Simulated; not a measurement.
# BeMo3Hf2, PBE with spin-orbit coupling: a self-consistent calculation at fixed positions

Program: an electronic-structure code (development build), plane waves with its own PAW datasets. The cell is a crystal's, with a point defect. It was generated, and needn't be a real material.

## Input

Lengths are in Å, energies in eV and positions fractional. Keys for the starting density, mixing and convergence are left out.

```yaml
crystal:
  lattice:
    - [0.127267, 3.694967, 3.791884]
    - [3.819741, 0.026139, 3.893012]
    - [3.854404, 3.830757, -0.008523]
  atoms:
    - { symbol: Be, position: [0.624653, 0.629437, 0.641587] }
    - { symbol: Mo, position: [0.090049, 0.646446, 0.655798], spin: 2, spin_axis: [0.70928, 0.70493, -0.00157] }
    - { symbol: Mo, position: [0.615273, 0.614404, 0.145068], spin: 2, spin_axis: [0.70928, 0.70493, -0.00157] }
    - { symbol: Mo, position: [0.609338, 0.127416, 0.634166], spin: 2, spin_axis: [0.70928, 0.70493, -0.00157] }
    - { symbol: Hf, position: [0.024582, 0.986289, 0.99759] }
    - { symbol: Hf, position: [0.22124, 0.26264, 0.293342] }
kpoints:
  mp_grid: { grid: [4, 4, 4], shift: [0.5, 0.5, 0.5] }
magnetization:
  noncollinear: true
  spin_orbit: true
scf:
  occupations: { method: fermi_dirac, width: 0.0536 }
hamiltonian:
  pseudopotentials: { kind: paw_fr }
  xc: pbe
basis:
  ecutwfc: 420
```

## Result

- Free energy: -46444.2963 eV per cell, -7740.7160 eV per atom (its zero depends on the PAW datasets)
- Energy extrapolated to zero smearing: -46444.2692 eV per cell
- Valence electrons: 96
- k-points at the start of the run: 64
- Spin: spinor wavefunctions, with every site's spin moment under 0.01 μB

Electrons near each atom are the smooth valence density's integral over a sphere (radii in Å: Be 1.31, Mo 1.40, Hf 1.40). The spheres may overlap, only waves up to 11 Å⁻¹ are summed, and the values aren't ionic charges.

| Atom | Electrons |
|---|---|
| Be 1 | 1.86 |
| Mo 2 | 12.83 |
| Mo 3 | 12.74 |
| Mo 4 | 12.79 |
| Hf 5 | 23.88 |
| Hf 6 | 23.86 |

Long-wave Fourier components of the smooth valence density, as its integral over the cell times exp(-iG·r), in electrons:

| h k l | d, Å | Re | Im |
|---|---|---|---|
| 0 0 1 | 4.445 | 8.33 | -10.9 |
| 1 1 1 | 4.431 | 2.87 | -1.20 |
| 0 1 0 | 4.387 | 11.7 | -10.7 |
| 1 0 0 | 4.235 | 16.6 | -15.1 |
| 1 1 0 | 3.845 | -0.37 | 5.22 |
| 0 1 1 | 3.770 | -0.86 | 17.8 |
| 1 0 1 | 3.746 | 0.54 | 7.52 |
| 1 2 1 | 2.726 | 38.1 | -4.68 |
| 0 1 -1 | 2.724 | 25.7 | 3.08 |
| 1 1 2 | 2.717 | 36.9 | -8.84 |
| 1 0 -1 | 2.658 | 24.3 | 1.38 |
| 2 1 1 | 2.644 | 37.5 | -2.60 |
| 1 -1 0 | 2.601 | 24.6 | -2.77 |
| 1 2 0 | 2.335 | 16.7 | 19.7 |

This state isn't known to be the ground state.
